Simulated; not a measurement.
# Mg4Sn4Y4, PBE: a self-consistent calculation at fixed positions

Program: an electronic-structure code (development build), plane waves with its own PAW datasets. The cell is a known structure type with other elements put in, then strained and with its atoms displaced. It was generated, and needn't be a real material.

## Input

Lengths are in Å, energies in eV and positions fractional. Keys for the starting density, mixing and convergence are left out.

```yaml
crystal:
  lattice:
    - [7.681624, 0.004522, -0.017498]
    - [0.00272, 4.657151, -0.015893]
    - [-0.018717, -0.028265, 8.458093]
  atoms:
    - { symbol: Mg, position: [0.652295, 0.250587, 0.069116] }
    - { symbol: Mg, position: [0.848263, 0.770222, 0.542443] }
    - { symbol: Mg, position: [0.160017, 0.291778, 0.41141] }
    - { symbol: Mg, position: [0.369489, 0.712684, 0.922335] }
    - { symbol: Sn, position: [0.279858, 0.243777, 0.094582] }
    - { symbol: Sn, position: [0.23261, 0.735449, 0.594253] }
    - { symbol: Sn, position: [0.782585, 0.230714, 0.388548] }
    - { symbol: Sn, position: [0.736275, 0.743003, 0.909021] }
    - { symbol: "Y", position: [0.517278, 0.230658, 0.687035] }
    - { symbol: "Y", position: [0.011258, 0.760787, 0.187557] }
    - { symbol: "Y", position: [0.018826, 0.2543, 0.809084] }
    - { symbol: "Y", position: [0.475586, 0.785105, 0.330894] }
kpoints:
  mp_grid: { grid: [3, 4, 2], shift: [0.0, 0.5, 0.0] }
magnetization:
  spin_polarized: false
scf:
  occupations: { method: fermi_dirac }
  lower_state_search: "off"
hamiltonian:
  pseudopotentials: { kind: paw }
  xc: pbe
basis:
  ecutwfc: 420
```

## Result

- Free energy: -47192.3043 eV per cell, -3932.6920 eV per atom (its zero depends on the PAW datasets)
- Energy extrapolated to zero smearing: -47192.1515 eV per cell
- Valence electrons: 140
- k-points at the start of the run: 12
- Spin: not polarised

Electrons near each atom are the smooth valence density's integral over a sphere (radii in Å: Mg 1.40, Sn 1.40, Y 1.40). The spheres may overlap, only waves up to 11 Å⁻¹ are summed, and the values aren't ionic charges.

| Atom | Electrons |
|---|---|
| Mg 1 | 9.04 |
| Mg 2 | 9.05 |
| Mg 3 | 9.08 |
| Mg 4 | 9.04 |
| Sn 5 | 12.44 |
| Sn 6 | 12.44 |
| Sn 7 | 12.44 |
| Sn 8 | 12.41 |
| Y 9 | 8.81 |
| Y 10 | 8.85 |
| Y 11 | 8.79 |
| Y 12 | 8.85 |

Long-wave Fourier components of the smooth valence density, as its integral over the cell times exp(-iG·r), in electrons:

| h k l | d, Å | Re | Im |
|---|---|---|---|
| 0 0 1 | 8.458 | -0.50 | -2.85 |
| 1 0 0 | 7.682 | -0.76 | -1.72 |
| 1 0 -1 | 5.699 | -10.3 | 3.53 |
| 1 0 1 | 5.674 | -10.9 | -1.33 |
| 0 1 0 | 4.657 | 0.13 | -0.08 |
| 0 0 2 | 4.229 | 15.1 | 4.91 |
| 0 1 -1 | 4.091 | 9.28 | -0.10 |
| 0 1 1 | 4.068 | -13.5 | -5.05 |
| 1 1 0 | 3.984 | -0.65 | 5.07 |
| 1 -1 0 | 3.980 | -1.71 | 5.04 |
| 2 0 0 | 3.841 | -20.8 | 2.54 |
| 1 0 -2 | 3.712 | 13.7 | 1.58 |
| 1 0 2 | 3.698 | -17.4 | 4.10 |
| 1 1 -1 | 3.616 | -8.33 | -3.26 |

This state isn't known to be the ground state.
